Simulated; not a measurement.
# Ba2S4, revPBE0: a self-consistent calculation at fixed positions

Program: an electronic-structure code (development build), plane waves with its own PAW datasets. The cell is a known structure type with other elements put in, then strained and with its atoms displaced. It was generated, and needn't be a real material.

## Input

Lengths are in Å, energies in eV and positions fractional. Keys for the starting density, mixing and convergence are left out.

```yaml
crystal:
  lattice:
    - [0.001808, 4.920021, -0.004459]
    - [4.888638, 0.001808, 0.007856]
    - [2.433054, 2.467821, -7.591641]
  atoms:
    - { symbol: Ba, position: [0.016931, 0.01155, 0.991262] }
    - { symbol: Ba, position: [0.721984, 0.228705, 0.517754] }
    - { symbol: S, position: [0.390579, 0.367916, 0.187187] }
    - { symbol: S, position: [0.191693, 0.663602, 0.644649] }
    - { symbol: S, position: [0.318611, 0.863948, 0.332662] }
    - { symbol: S, position: [0.621799, 0.544724, 0.830329] }
kpoints:
  mp_grid: { grid: [2, 2, 1], shift: [0, 0, 0] }
magnetization:
  spin_polarized: false
scf:
  occupations: { method: fermi_dirac, width: 0.0332 }
hamiltonian:
  pseudopotentials: { kind: paw }
  xc: revpbe0
basis:
  ecutwfc: 420
```

## Result

The hybrid ran on the mesh above. Its free energy and density were then corrected to a 4×4×3 mesh, by adding the change that a revPBE run showed between the two meshes.

- Free energy: -15540.3525 eV per cell, -2590.0587 eV per atom (its zero depends on the PAW datasets)
- Valence electrons: 44
- k-points at the start of the run: 4
- Spin: not polarised

Electrons near each atom are the smooth valence density's integral over a sphere (radii in Å: Ba 1.40, S 1.32). The spheres may overlap, only waves up to 11 Å⁻¹ are summed, and the values aren't ionic charges.

| Atom | Electrons |
|---|---|
| Ba 1 | 7.26 |
| Ba 2 | 7.28 |
| S 3 | 5.15 |
| S 4 | 5.20 |
| S 5 | 5.19 |
| S 6 | 5.17 |

Long-wave Fourier components of the smooth valence density, as its integral over the cell times exp(-iG·r), in electrons:

| h k l | d, Å | Re | Im |
|---|---|---|---|
| 0 0 1 | 7.593 | -1.25 | 0.79 |
| 1 0 1 | 4.683 | -2.02 | 1.70 |
| 1 0 0 | 4.678 | -1.96 | -2.44 |
| 0 1 0 | 4.658 | 0.03 | -1.34 |
| 0 1 1 | 4.649 | -1.61 | -4.03 |
| 0 0 2 | 3.797 | 2.15 | -0.47 |
| 1 0 2 | 3.531 | 4.19 | 4.43 |
| 1 0 -1 | 3.525 | 7.56 | -3.51 |
| 0 1 -1 | 3.522 | 4.03 | 4.22 |
| 0 1 2 | 3.511 | 4.78 | -2.62 |
| 1 1 1 | 3.469 | -0.03 | 0.09 |
| 1 -1 0 | 3.466 | -0.11 | -2.66 |
| 1 -1 1 | 3.158 | 12.5 | -1.14 |
| 1 1 0 | 3.157 | 11.7 | 0.49 |

This state isn't known to be the ground state.
